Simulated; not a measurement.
# O2Er2Se, PBE: a self-consistent calculation at fixed positions

Program: an electronic-structure code (development build), plane waves with its own PAW datasets. The cell is strained, with displaced atoms. It was generated, and needn't be a real material.

## Input

Lengths are in Å, energies in eV and positions fractional. Keys for the starting density, mixing and convergence are left out.

```yaml
crystal:
  lattice:
    - [3.769986, -0.027197, 0.008441]
    - [-1.908547, 3.228245, -0.015801]
    - [0.01501, -0.023779, 6.725744]
  atoms:
    - { symbol: O, position: [0.304448, 0.718746, 0.592355] }
    - { symbol: O, position: [0.59418, 0.241235, 0.404004] }
    - { symbol: Er, position: [0.390351, 0.693926, 0.279839], spin: 3, spin_axis: [-0.76217, 0.3552, -0.54123] }
    - { symbol: Er, position: [0.701713, 0.324121, 0.717859], spin: 3, spin_axis: [-0.27695, -0.29015, -0.91603] }
    - { symbol: Se, position: [0.98389, 0.009783, 0.978842] }
kpoints:
  mp_grid: { grid: [6, 6, 3], shift: [0.0, 0.0, 0.0] }
magnetization:
  noncollinear: true
  spin_orbit: false
scf:
  occupations: { method: fermi_dirac }
hamiltonian:
  pseudopotentials: { kind: paw }
  xc: pbe
basis:
  ecutwfc: 420
```

## Result

- Free energy: -30785.4901 eV per cell, -6157.0980 eV per atom (its zero depends on the PAW datasets)
- Energy extrapolated to zero smearing: -30785.4727 eV per cell
- Valence electrons: 72
- k-points at the start of the run: 56
- Spin: spinor wavefunctions
- Total spin moment of the cell: about (-3.0, 0.2, -4.2) μB

Electrons near each atom are the smooth valence density's integral over a sphere (radii in Å: O 0.95, Er 1.40, Se 1.40). The spheres may overlap, only waves up to 11 Å⁻¹ are summed, and the values aren't ionic charges. The spin moments are the program's own, under a smooth weight round each atom that overlaps its neighbours', so an atom can show some of a neighbour's spin and they needn't add up to the total.

| Atom | Electrons | Spin moment (x, y, z), μB |
|---|---|---|
| O 1 | 5.76 | -0.10, -0.01, -0.17 |
| O 2 | 5.78 | -0.15, 0.04, -0.15 |
| Er 3 | 20.25 | -2.12, 1.06, -1.39 |
| Er 4 | 20.22 | -0.70, -0.87, -2.55 |
| Se 5 | 15.32 | -0.02, 0.00, -0.03 |

Long-wave Fourier components of the smooth valence density, as its integral over the cell times exp(-iG·r), in electrons:

| h k l | d, Å | Re | Im |
|---|---|---|---|
| 0 0 1 | 6.726 | -2.56 | 1.81 |
| 0 0 2 | 3.363 | -13.6 | 2.76 |
| 1 -1 0 | 3.273 | -11.6 | 4.29 |
| 1 0 0 | 3.231 | -10.4 | 4.12 |
| 0 1 0 | 3.214 | -1.30 | -0.14 |
| 1 -1 1 | 2.951 | 38.5 | -2.32 |
| 1 -1 -1 | 2.934 | -0.43 | 6.85 |
| 1 0 1 | 2.913 | -0.73 | 10.9 |
| 1 0 -1 | 2.912 | 36.3 | -7.78 |
| 0 1 -1 | 2.908 | -7.18 | 0.03 |
| 0 1 1 | 2.892 | 33.8 | -1.18 |
| 1 -1 2 | 2.354 | 14.9 | 3.37 |
| 1 -1 -2 | 2.337 | 21.3 | -6.79 |
| 0 1 -2 | 2.332 | 18.5 | -4.84 |

This state isn't known to be the ground state. An open f shell has many self-consistent states, and a run often ends in a higher one.
